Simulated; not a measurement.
# N3Nb, r2SCANh: a self-consistent calculation at fixed positions

Program: an electronic-structure code (development build), plane waves with its own PAW datasets. The cell is a known structure type with other elements put in, at an estimated volume. It was generated, and needn't be a real material.

## Input

Lengths are in Å, energies in eV and positions fractional. Keys for the starting density, mixing and convergence are left out.

```yaml
crystal:
  lattice:
    - [0.0, 3.329941, 0.0]
    - [3.329941, 0.0, 0.0]
    - [1.664971, 1.664971, -3.395787]
  atoms:
    - { symbol: "N", position: [0.75, 0.25, 0.5] }
    - { symbol: "N", position: [0.25, 0.75, 0.5] }
    - { symbol: "N", position: [0.5, 0.5, 0.0] }
    - { symbol: Nb, position: [0.0, 0.0, 0.0] }
kpoints:
  mp_grid: { grid: [4, 4, 3], shift: [0, 0, 0] }
magnetization:
  spin_polarized: false
scf:
  occupations: { method: gaussian, width: 0.0287 }
hamiltonian:
  pseudopotentials: { kind: paw }
  xc: r2scanh
basis:
  ecutwfc: 500
```

## Result

The hybrid ran on the mesh above. Its free energy and density were then corrected to a 6×6×5 mesh, by adding the change that an r2SCAN run showed between the two meshes.

- Free energy: -5711.5654 eV per cell, -1427.8914 eV per atom (its zero depends on the PAW datasets)
- Valence electrons: 28
- k-points at the start of the run: 17
- Spin: not polarised

Electrons near each atom are the smooth valence density's integral over a sphere (radii in Å: N 1.02, Nb 1.40). The spheres may overlap, only waves up to 11 Å⁻¹ are summed, and the values aren't ionic charges.

| Atom | Electrons |
|---|---|
| N 1 | 4.59 |
| N 2 | 4.59 |
| N 3 | 4.60 |
| Nb 4 | 11.16 |

Long-wave Fourier components of the smooth valence density, as its integral over the cell times exp(-iG·r), in electrons:

| h k l | d, Å | Re | Im |
|---|---|---|---|
| 0 0 1 | 3.396 | 3.85 | 0.00 |
| 0 1 0 | 2.990 | 3.29 | 0.00 |
| 0 1 1 | 2.990 | 3.29 | 0.00 |
| 1 0 0 | 2.990 | 3.29 | 0.00 |
| 1 0 1 | 2.990 | 3.29 | 0.00 |
| 1 1 1 | 2.355 | 2.22 | 0.00 |
| 1 -1 0 | 2.355 | 2.17 | 0.00 |
| 1 1 0 | 1.935 | 9.07 | 0.00 |
| 1 1 2 | 1.935 | 9.07 | 0.00 |
| 1 -1 1 | 1.935 | 9.06 | 0.00 |
| 1 -1 -1 | 1.935 | 9.06 | 0.00 |
| 0 1 -1 | 1.872 | 1.30 | 0.00 |
| 1 0 -1 | 1.872 | 1.30 | 0.00 |
| 0 1 2 | 1.872 | 1.29 | 0.00 |

This state isn't known to be the ground state.
